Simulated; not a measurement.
# Sb2Mn2O7, a composed functional: a self-consistent calculation at fixed positions

Program: an electronic-structure code (development build), plane waves with its own PAW datasets. The cell is a known structure type with other elements put in, at an estimated volume. It was generated, and needn't be a real material.

## Input

Lengths are in Å, energies in eV and positions fractional. Keys for the starting density, mixing and convergence are left out.

```yaml
crystal:
  lattice:
    - [3.53546, 4.589327, 0.0]
    - [3.53546, -4.589327, 0.0]
    - [1.10825, 0.0, -4.908501]
  atoms:
    - { symbol: Sb, position: [0.77188, 0.77188, 0.4066] }
    - { symbol: Sb, position: [0.22812, 0.22812, 0.5934] }
    - { symbol: Mn, position: [0.69269, 0.30731, 0.0] }
    - { symbol: Mn, position: [0.30731, 0.69269, 0.0] }
    - { symbol: O, position: [0.6069, 0.6069, 0.7208] }
    - { symbol: O, position: [0.3931, 0.3931, 0.2792] }
    - { symbol: O, position: [0.0, 0.0, 0.5] }
    - { symbol: O, position: [0.6086, 0.926, 0.2164] }
    - { symbol: O, position: [0.074, 0.3914, 0.7836] }
    - { symbol: O, position: [0.3914, 0.074, 0.7836] }
    - { symbol: O, position: [0.926, 0.6086, 0.2164] }
kpoints:
  mp_grid: { grid: [3, 3, 4], shift: [0.0, 0.0, 0.5] }
magnetization:
  spin_polarized: false
scf:
  occupations: { method: methfessel_paxton, width: 0.2817 }
  lower_state_search: "off"
hamiltonian:
  pseudopotentials: { kind: paw }
  xc: { exchange: { rpw86: 0.75, b88: 0.25 }, correlation: lyp }
basis:
  ecutwfc: 420
```

## Result

- Free energy: -24882.2457 eV per cell, -2262.0223 eV per atom (its zero depends on the PAW datasets)
- Energy extrapolated to zero smearing: -24882.2095 eV per cell
- Valence electrons: 102
- k-points at the start of the run: 12
- Spin: not polarised

Electrons near each atom are the smooth valence density's integral over a sphere (radii in Å: Sb 1.40, Mn 1.40, O 0.95). The spheres may overlap, only waves up to 11 Å⁻¹ are summed, and the values aren't ionic charges.

| Atom | Electrons |
|---|---|
| Sb 1 | 15.23 |
| Sb 2 | 15.23 |
| Mn 3 | 13.89 |
| Mn 4 | 13.89 |
| O 5 | 5.83 |
| O 6 | 5.83 |
| O 7 | 6.04 |
| O 8 | 5.80 |
| O 9 | 5.80 |
| O 10 | 5.80 |
| O 11 | 5.80 |

Long-wave Fourier components of the smooth valence density, as its integral over the cell times exp(-iG·r), in electrons:

| h k l | d, Å | Re | Im |
|---|---|---|---|
| 0 1 0 | 5.514 | -7.76 | 0.00 |
| 1 0 0 | 5.514 | -7.76 | 0.00 |
| 0 0 1 | 4.909 | 3.22 | 0.00 |
| 1 -1 0 | 4.589 | 11.0 | 0.00 |
| 0 1 1 | 4.036 | 1.93 | 0.00 |
| 1 0 1 | 4.036 | 1.93 | 0.00 |
| 1 1 0 | 3.449 | -8.29 | 0.00 |
| 0 1 -1 | 3.382 | -27.8 | 0.00 |
| 1 0 -1 | 3.382 | -27.8 | 0.00 |
| 1 -1 1 | 3.352 | -40.3 | 0.00 |
| 1 -1 -1 | 3.352 | -40.3 | 0.00 |
| 1 1 1 | 3.169 | 42.5 | 0.00 |
| 1 -2 0 | 2.797 | 15.5 | 0.00 |
| 2 -1 0 | 2.797 | 15.5 | 0.00 |

This state isn't known to be the ground state.
